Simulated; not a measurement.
# GeI4, Hartree-Fock: a self-consistent calculation at fixed positions

Program: an electronic-structure code (development build), plane waves with its own PAW datasets. The cell is a known structure type with other elements put in, then strained and with its atoms displaced. It was generated, and needn't be a real material.

## Input

Lengths are in Å, energies in eV and positions fractional. Keys for the starting density, mixing and convergence are left out.

```yaml
crystal:
  lattice:
    - [6.052563, -0.153047, -0.077748]
    - [-0.153047, 6.068418, 0.053536]
    - [-0.077748, 0.053536, 6.101696]
  atoms:
    - { symbol: Ge, position: [0.998998, 0.991232, 0.994769] }
    - { symbol: I, position: [0.252661, 0.239341, 0.266666] }
    - { symbol: I, position: [0.758849, 0.760088, 0.248013] }
    - { symbol: I, position: [0.232028, 0.766608, 0.782029] }
    - { symbol: I, position: [0.74352, 0.194447, 0.744902] }
kpoints:
  mp_grid: { grid: [2, 2, 2], shift: [0, 0, 0] }
magnetization:
  spin_polarized: false
scf:
  occupations: { method: fermi_dirac, width: 0.0898 }
hamiltonian:
  pseudopotentials: { kind: paw }
  xc: hf
basis:
  ecutwfc: 420
```

## Result

The hybrid ran on the mesh above. Its free energy and density were then corrected to a 3×3×3 mesh, by adding the change that a PBE run showed between the two meshes.

- Free energy: -34059.6018 eV per cell, -6811.9204 eV per atom (its zero depends on the PAW datasets)
- Valence electrons: 82
- k-points at the start of the run: 8
- Spin: not polarised

Electrons near each atom are the smooth valence density's integral over a sphere (radii in Å: Ge 1.40, I 1.40). The spheres may overlap, only waves up to 11 Å⁻¹ are summed, and the values aren't ionic charges.

| Atom | Electrons |
|---|---|
| Ge 1 | 12.88 |
| I 2 | 15.05 |
| I 3 | 15.11 |
| I 4 | 15.12 |
| I 5 | 15.11 |

Long-wave Fourier components of the smooth valence density, as its integral over the cell times exp(-iG·r), in electrons:

| h k l | d, Å | Re | Im |
|---|---|---|---|
| 0 0 1 | 6.100 | 13.5 | 0.09 |
| 0 1 0 | 6.062 | 20.8 | 1.48 |
| 1 0 0 | 6.045 | 14.0 | 0.15 |
| 1 -1 0 | 4.392 | 11.9 | -0.40 |
| 1 0 -1 | 4.348 | 11.5 | -2.20 |
| 0 1 1 | 4.336 | 10.5 | 9.51 |
| 0 1 -1 | 4.264 | 11.3 | 0.62 |
| 1 0 1 | 4.241 | 10.8 | -0.57 |
| 1 1 0 | 4.177 | 9.88 | 6.45 |
| 1 -1 -1 | 3.616 | 9.35 | 44.0 |
| 1 -1 1 | 3.514 | 5.51 | -45.2 |
| 1 1 -1 | 3.456 | 16.8 | -43.6 |
| 1 1 1 | 3.437 | 9.61 | 44.7 |
| 0 0 2 | 3.050 | -30.2 | 5.86 |

This state isn't known to be the ground state.
